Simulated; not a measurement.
# K2Sn2As2, r2SCAN: a self-consistent calculation at fixed positions

Program: an electronic-structure code (development build), plane waves with its own PAW datasets. The cell is a known structure type with other elements put in, then strained and with its atoms displaced. It was generated, and needn't be a real material.

## Input

Lengths are in Å, energies in eV and positions fractional. Keys for the starting density, mixing and convergence are left out.

```yaml
crystal:
  lattice:
    - [2.151479, 3.713357, -0.011554]
    - [-2.104212, 3.686067, -0.022886]
    - [0.034233, -0.060069, 12.840985]
  atoms:
    - { symbol: K, position: [0.31761, 0.372249, 0.708974] }
    - { symbol: K, position: [0.705523, 0.659786, 0.198971] }
    - { symbol: Sn, position: [0.983886, 0.01778, 0.99485] }
    - { symbol: Sn, position: [0.002283, 0.018762, 0.49217] }
    - { symbol: As, position: [0.347045, 0.34848, 0.385904] }
    - { symbol: As, position: [0.672321, 0.672015, 0.895308] }
kpoints:
  mp_grid: { grid: [5, 5, 2], shift: [0.0, 0.5, 0.5] }
magnetization:
  spin_polarized: false
scf:
  occupations: { method: fermi_dirac, width: 0.0752 }
  lower_state_search: "off"
hamiltonian:
  pseudopotentials: { kind: paw }
  xc: r2scan
basis:
  ecutwfc: 500
```

## Result

- Free energy: -24894.2324 eV per cell, -4149.0387 eV per atom (its zero depends on the PAW datasets)
- Energy extrapolated to zero smearing: -24894.2323 eV per cell
- Valence electrons: 76
- k-points at the start of the run: 25
- Spin: not polarised

Electrons near each atom are the smooth valence density's integral over a sphere (radii in Å: K 1.40, Sn 1.40, As 1.40). The spheres may overlap, only waves up to 11 Å⁻¹ are summed, and the values aren't ionic charges.

| Atom | Electrons |
|---|---|
| K 1 | 7.82 |
| K 2 | 7.82 |
| Sn 3 | 12.18 |
| Sn 4 | 12.13 |
| As 5 | 13.97 |
| As 6 | 14.02 |

Long-wave Fourier components of the smooth valence density, as the integral over the cell of the density times exp(-iG·r), in electrons:

| h k l | d, Å | Re | Im |
|---|---|---|---|
| 0 0 1 | 12.840 | 1.06 | -0.76 |
| 0 0 2 | 6.420 | 16.8 | 20.4 |
| 0 0 3 | 4.280 | 1.16 | -0.43 |
| 1 0 0 | 3.709 | 3.16 | 1.85 |
| 1 1 0 | 3.699 | 2.76 | 0.95 |
| 0 1 0 | 3.668 | -0.27 | -0.67 |
| 1 0 1 | 3.564 | -1.04 | 19.0 |
| 1 1 -1 | 3.564 | -6.00 | -17.0 |
| 1 0 -1 | 3.564 | 2.53 | 18.9 |
| 1 1 1 | 3.546 | 0.61 | -16.9 |
| 0 1 -1 | 3.536 | 4.22 | 17.4 |
| 0 1 1 | 3.519 | -2.65 | 17.2 |
| 1 1 -2 | 3.218 | 21.0 | 1.71 |
| 1 0 2 | 3.212 | 18.4 | -5.56 |

This state isn't known to be the ground state.
